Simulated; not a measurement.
# CaF2, r2SCAN: a self-consistent calculation at fixed positions

Program: an electronic-structure code (development build), plane waves with its own PAW datasets. The cell is strained, with displaced atoms. It was generated, and needn't be a real material.

## Input

Lengths are in Å, energies in eV and positions fractional. Keys for the starting density, mixing and convergence are left out.

```yaml
crystal:
  lattice:
    - [2.6e-05, 2.790564, 2.782215]
    - [2.792032, 0.000175, 2.782065]
    - [2.800333, 2.798715, -0.008125]
  atoms:
    - { symbol: Ca, position: [0.964129, 0.979541, 0.052471] }
    - { symbol: F, position: [0.248294, 0.231785, 0.234151] }
    - { symbol: F, position: [0.756436, 0.722594, 0.770535] }
kpoints:
  mp_grid: { grid: [6, 6, 6], shift: [0.0, 0.0, 0.0] }
magnetization:
  spin_polarized: false
scf:
  occupations: { method: fermi_dirac }
  lower_state_search: "off"
hamiltonian:
  pseudopotentials: { kind: paw }
  xc: r2scan
basis:
  ecutwfc: 500
```

## Result

- Free energy: -3447.9831 eV per cell, -1149.3277 eV per atom (its zero depends on the PAW datasets)
- Energy extrapolated to zero smearing: -3447.9831 eV per cell
- Valence electrons: 24
- k-points at the start of the run: 112
- Spin: not polarised

Electrons near each atom are the smooth valence density's integral over a sphere (radii in Å: Ca 1.40, F 0.96). The spheres may overlap, only waves up to 11 Å⁻¹ are summed, and the values aren't ionic charges.

| Atom | Electrons |
|---|---|
| Ca 1 | 8.43 |
| F 2 | 6.75 |
| F 3 | 6.75 |

Long-wave Fourier components of the smooth valence density, as its integral over the cell times exp(-iG·r), in electrons:

| h k l | d, Å | Re | Im |
|---|---|---|---|
| 0 0 1 | 3.234 | 6.98 | -1.94 |
| 1 1 1 | 3.221 | 4.68 | 0.00 |
| 1 0 0 | 3.221 | 6.10 | 1.32 |
| 0 1 0 | 3.221 | 5.58 | 0.72 |
| 0 1 1 | 2.796 | -5.40 | -2.45 |
| 1 0 1 | 2.795 | -5.34 | -0.24 |
| 1 1 0 | 2.786 | -5.65 | 0.47 |
| 1 1 2 | 1.980 | 11.1 | -0.29 |
| 1 0 -1 | 1.977 | 10.9 | 1.86 |
| 0 1 -1 | 1.976 | 10.9 | 2.79 |
| 1 -1 0 | 1.974 | 11.3 | -0.91 |
| 1 2 1 | 1.971 | 11.1 | 2.54 |
| 2 1 1 | 1.970 | 11.2 | 1.64 |
| 0 1 2 | 1.689 | 1.03 | -1.47 |

This state isn't known to be the ground state.
